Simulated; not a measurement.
# CoN6C6H3, r2SCAN: a self-consistent calculation at fixed positions

Program: an electronic-structure code (development build), plane waves with its own PAW datasets. The cell is strained, with displaced atoms. It was generated, and needn't be a real material. It carries a charge of -1 e.

## Input

Lengths are in Å, energies in eV and positions fractional. Keys for the starting density, mixing and convergence are left out.

```yaml
crystal:
  lattice:
    - [6.486533, 0.122602, 0.034059]
    - [-3.13709, 5.490741, -0.047935]
    - [0.030378, -0.031829, 5.759274]
  atoms:
    - { symbol: Co, position: [0.9976, 0.996135, 0.002928] }
    - { symbol: "N", position: [0.379604, 0.999653, 0.319897] }
    - { symbol: "N", position: [0.985391, 0.360124, 0.321124] }
    - { symbol: "N", position: [0.626035, 0.620306, 0.319818] }
    - { symbol: "N", position: [0.002266, 0.621655, 0.680321] }
    - { symbol: "N", position: [0.616145, 0.995206, 0.678374] }
    - { symbol: "N", position: [0.375103, 0.379821, 0.674385] }
    - { symbol: C, position: [0.246822, 0.014106, 0.205203] }
    - { symbol: C, position: [0.016669, 0.253374, 0.187432] }
    - { symbol: C, position: [0.762272, 0.763098, 0.189214] }
    - { symbol: C, position: [0.004857, 0.757773, 0.802531] }
    - { symbol: C, position: [0.761315, 0.002148, 0.799837] }
    - { symbol: C, position: [0.221705, 0.229339, 0.788409] }
    - { symbol: H, position: [0.505078, 0.00334, 0.497189] }
    - { symbol: H, position: [0.990705, 0.498084, 0.503753] }
    - { symbol: H, position: [0.486606, 0.501425, 0.500345] }
kpoints:
  mp_grid: { grid: [3, 3, 3], shift: [0.5, 0.5, 0.5] }
magnetization:
  spin_polarized: false
scf:
  occupations: { method: fermi_dirac, width: 0.0198 }
  lower_state_search: "off"
hamiltonian:
  pseudopotentials: { kind: paw }
  xc: r2scan
total_charge: -1
basis:
  ecutwfc: 500
```

## Result

- Free energy: -8988.2879 eV per cell, -561.7680 eV per atom (its zero depends on the PAW datasets)
- Energy extrapolated to zero smearing: -8988.2772 eV per cell
- Valence electrons: 75
- k-points at the start of the run: 14
- Spin: not polarised

Electrons near each atom are the smooth valence density's integral over a sphere (radii in Å: Co 1.39, N 1.02, C 1.06, H 0.66). The spheres may overlap, only waves up to 11 Å⁻¹ are summed, and the values aren't ionic charges.

| Atom | Electrons |
|---|---|
| Co 1 | 18.22 |
| N 2 | 5.51 |
| N 3 | 5.58 |
| N 4 | 5.36 |
| N 5 | 5.61 |
| N 6 | 5.43 |
| N 7 | 5.37 |
| C 8 | 4.75 |
| C 9 | 4.94 |
| C 10 | 4.58 |
| C 11 | 4.92 |
| C 12 | 4.62 |
| C 13 | 4.49 |
| H 14 | 0.68 |
| H 15 | 0.68 |
| H 16 | 0.67 |

Long-wave Fourier components of the smooth valence density, as the integral over the cell of the density times exp(-iG·r), in electrons:

| h k l | d, Å | Re | Im |
|---|---|---|---|
| 0 0 1 | 5.759 | 7.93 | -0.23 |
| 1 0 0 | 5.693 | 18.6 | 0.13 |
| 0 1 0 | 5.549 | 18.5 | -0.17 |
| 1 -1 0 | 5.507 | 18.2 | 0.20 |
| 1 0 1 | 4.056 | 19.2 | 0.75 |
| 1 0 -1 | 4.041 | 18.6 | 0.23 |
| 0 1 -1 | 4.019 | 18.9 | 0.94 |
| 1 -1 1 | 4.010 | 17.9 | -0.59 |
| 0 1 1 | 3.973 | 17.5 | 0.41 |
| 1 -1 -1 | 3.951 | 18.6 | 0.63 |
| 1 1 0 | 3.267 | -1.95 | -0.43 |
| 2 -1 0 | 3.241 | -0.88 | -0.12 |
| 1 -2 0 | 3.162 | -1.80 | -0.35 |
| 0 0 2 | 2.879 | -8.67 | -1.18 |

This state isn't known to be the ground state. Spin polarisation was switched off, and a magnetic state may lie much lower.
